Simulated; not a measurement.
# HNLi3O3LaV, a composed functional: a self-consistent calculation at fixed positions

Program: an electronic-structure code (development build), plane waves with its own PAW datasets. The cell is a stack of two films. It was generated, and needn't be a real material.

## Input

Lengths are in Å, energies in eV and positions fractional. Keys for the starting density, mixing and convergence are left out.

```yaml
crystal:
  lattice:
    - [3.721476, -0.043314, -0.012995]
    - [0.043314, -3.804886, 0.04691]
    - [-0.027162, -0.098048, 8.007783]
  atoms:
    - { symbol: H, position: [0.533691, 0.988759, 0.104081] }
    - { symbol: "N", position: [0.034711, 0.497004, 0.32396] }
    - { symbol: Li, position: [0.041771, 0.502628, 0.109444] }
    - { symbol: Li, position: [0.028014, 0.998428, 0.319975] }
    - { symbol: Li, position: [0.543143, 0.508358, 0.318135] }
    - { symbol: O, position: [0.353863, 0.991025, 0.867063] }
    - { symbol: O, position: [0.832884, 0.017586, 0.584896] }
    - { symbol: O, position: [0.845436, 0.520634, 0.855779] }
    - { symbol: La, position: [0.328198, 0.513313, 0.605931] }
    - { symbol: V, position: [0.842454, 0.982819, 0.861765] }
kpoints:
  mp_grid: { grid: [5, 5, 3], shift: [0.5, 0.0, 0.5] }
magnetization:
  spin_polarized: true
scf:
  occupations: { method: gaussian, width: 0.0309 }
hamiltonian:
  pseudopotentials: { kind: paw }
  xc: { exchange: r2scan, correlation: pbe }
basis:
  ecutwfc: 500
```

## Result

- Free energy: -11909.7250 eV per cell, -1190.9725 eV per atom (its zero depends on the PAW datasets)
- Energy extrapolated to zero smearing: -11909.7247 eV per cell
- Valence electrons: 57
- k-points at the start of the run: 38
- Spin: collinear
- Total spin moment of the cell: about 1.0 μB

Electrons near each atom are the smooth valence density's integral over a sphere (radii in Å: H 0.66, N 1.02, Li 1.40, O 0.95, La 1.40, V 1.40). The spheres may overlap, only waves up to 11 Å⁻¹ are summed, and the values aren't ionic charges. The spin moments are the program's own, from other spheres that don't overlap.

| Atom | Electrons | Spin moment, μB |
|---|---|---|
| H 1 | 0.57 | -0.07 |
| N 2 | 4.94 | -0.07 |
| Li 3 | 3.53 | 0.00 |
| Li 4 | 3.59 | 0.00 |
| Li 5 | 3.84 | 0.00 |
| O 6 | 5.78 | -0.11 |
| O 7 | 5.65 | 0.00 |
| O 8 | 5.81 | -0.05 |
| La 9 | 8.18 | 0.00 |
| V 10 | 13.33 | 0.90 |

Long-wave Fourier components of the smooth valence density, as its integral over the cell times exp(-iG·r), in electrons:

| h k l | d, Å | Re | Im |
|---|---|---|---|
| 0 0 1 | 8.006 | 1.27 | 15.0 |
| 0 0 2 | 4.003 | -4.32 | 13.3 |
| 0 1 0 | 3.803 | 3.40 | 2.03 |
| 1 0 0 | 3.721 | 10.3 | 6.58 |
| 0 1 1 | 3.469 | 5.30 | 11.9 |
| 0 1 -1 | 3.403 | 7.82 | -9.00 |
| 1 0 -1 | 3.384 | 7.82 | 5.27 |
| 1 0 1 | 3.365 | -4.79 | 3.65 |
| 0 1 2 | 2.792 | 0.71 | 5.19 |
| 1 0 -2 | 2.735 | 3.60 | -5.41 |
| 0 1 -2 | 2.724 | 4.07 | -6.01 |
| 1 0 2 | 2.715 | -7.78 | 5.05 |
| 1 1 0 | 2.691 | 0.44 | 6.79 |
| 0 0 3 | 2.669 | -6.68 | 14.5 |

This state isn't known to be the ground state.
